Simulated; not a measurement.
# SeO4Yb4, PBE: a self-consistent calculation at fixed positions

Program: an electronic-structure code (development build), plane waves with its own PAW datasets. The cell is a crystal's, with a point defect. It was generated, and needn't be a real material.

## Input

Lengths are in Å, energies in eV and positions fractional. Keys for the starting density, mixing and convergence are left out.

```yaml
crystal:
  lattice:
    - [5.661001, 3.250915, -0.011559]
    - [-1.886889, 3.250722, -0.015028]
    - [1.890145, 3.221702, 6.720475]
  atoms:
    - { symbol: Se, position: [0.480546, 0.506179, 0.998321] }
    - { symbol: O, position: [0.34845, 0.663621, 0.633843] }
    - { symbol: O, position: [0.869196, 0.173743, 0.621303] }
    - { symbol: O, position: [0.153717, 0.801763, 0.393409] }
    - { symbol: O, position: [0.636606, 0.280072, 0.380931] }
    - { symbol: Yb, position: [0.027949, 0.376534, 0.283828] }
    - { symbol: Yb, position: [0.514294, 0.830009, 0.291826] }
    - { symbol: Yb, position: [0.504992, 0.160796, 0.691413] }
    - { symbol: Yb, position: [0.003401, 0.688437, 0.679226] }
kpoints:
  mp_grid: { grid: [3, 5, 3], shift: [0.5, 0.5, 0.5] }
magnetization:
  spin_polarized: false
scf:
  occupations: { method: methfessel_paxton, width: 0.0641 }
  lower_state_search: "off"
hamiltonian:
  pseudopotentials: { kind: paw }
  xc: pbe
basis:
  ecutwfc: 420
```

## Result

- Free energy: -62931.9264 eV per cell, -6992.4363 eV per atom (its zero depends on the PAW datasets)
- Energy extrapolated to zero smearing: -62931.9240 eV per cell
- Valence electrons: 136
- k-points at the start of the run: 23
- Spin: not polarised

Electrons near each atom are the smooth valence density's integral over a sphere (radii in Å: Se 1.40, O 0.95, Yb 1.40). The spheres may overlap, only waves up to 11 Å⁻¹ are summed, and the values aren't ionic charges.

| Atom | Electrons |
|---|---|
| Se 1 | 15.17 |
| O 2 | 5.73 |
| O 3 | 5.76 |
| O 4 | 5.82 |
| O 5 | 5.73 |
| Yb 6 | 22.15 |
| Yb 7 | 22.25 |
| Yb 8 | 22.30 |
| Yb 9 | 22.63 |

Long-wave Fourier components of the smooth valence density, as its integral over the cell times exp(-iG·r), in electrons:

| h k l | d, Å | Re | Im |
|---|---|---|---|
| 0 0 1 | 6.734 | -29.6 | -1.36 |
| 1 0 0 | 5.882 | -14.6 | -4.21 |
| 1 0 1 | 5.866 | -16.7 | -0.97 |
| 1 0 -1 | 3.705 | -12.0 | -0.83 |
| 1 0 2 | 3.693 | -9.66 | -5.16 |
| 0 1 0 | 3.628 | -13.4 | 4.73 |
| 0 1 1 | 3.613 | -11.3 | 3.80 |
| 0 0 2 | 3.367 | -42.3 | -9.21 |
| 2 0 1 | 3.264 | -27.1 | 5.69 |
| 1 -1 0 | 3.264 | -31.5 | 2.96 |
| 1 1 1 | 3.251 | -38.6 | 3.52 |
| 1 -1 1 | 2.943 | 69.5 | 8.47 |
| 2 0 0 | 2.941 | 70.0 | -7.50 |
| 1 1 0 | 2.937 | -8.63 | 9.41 |

This state isn't known to be the ground state.
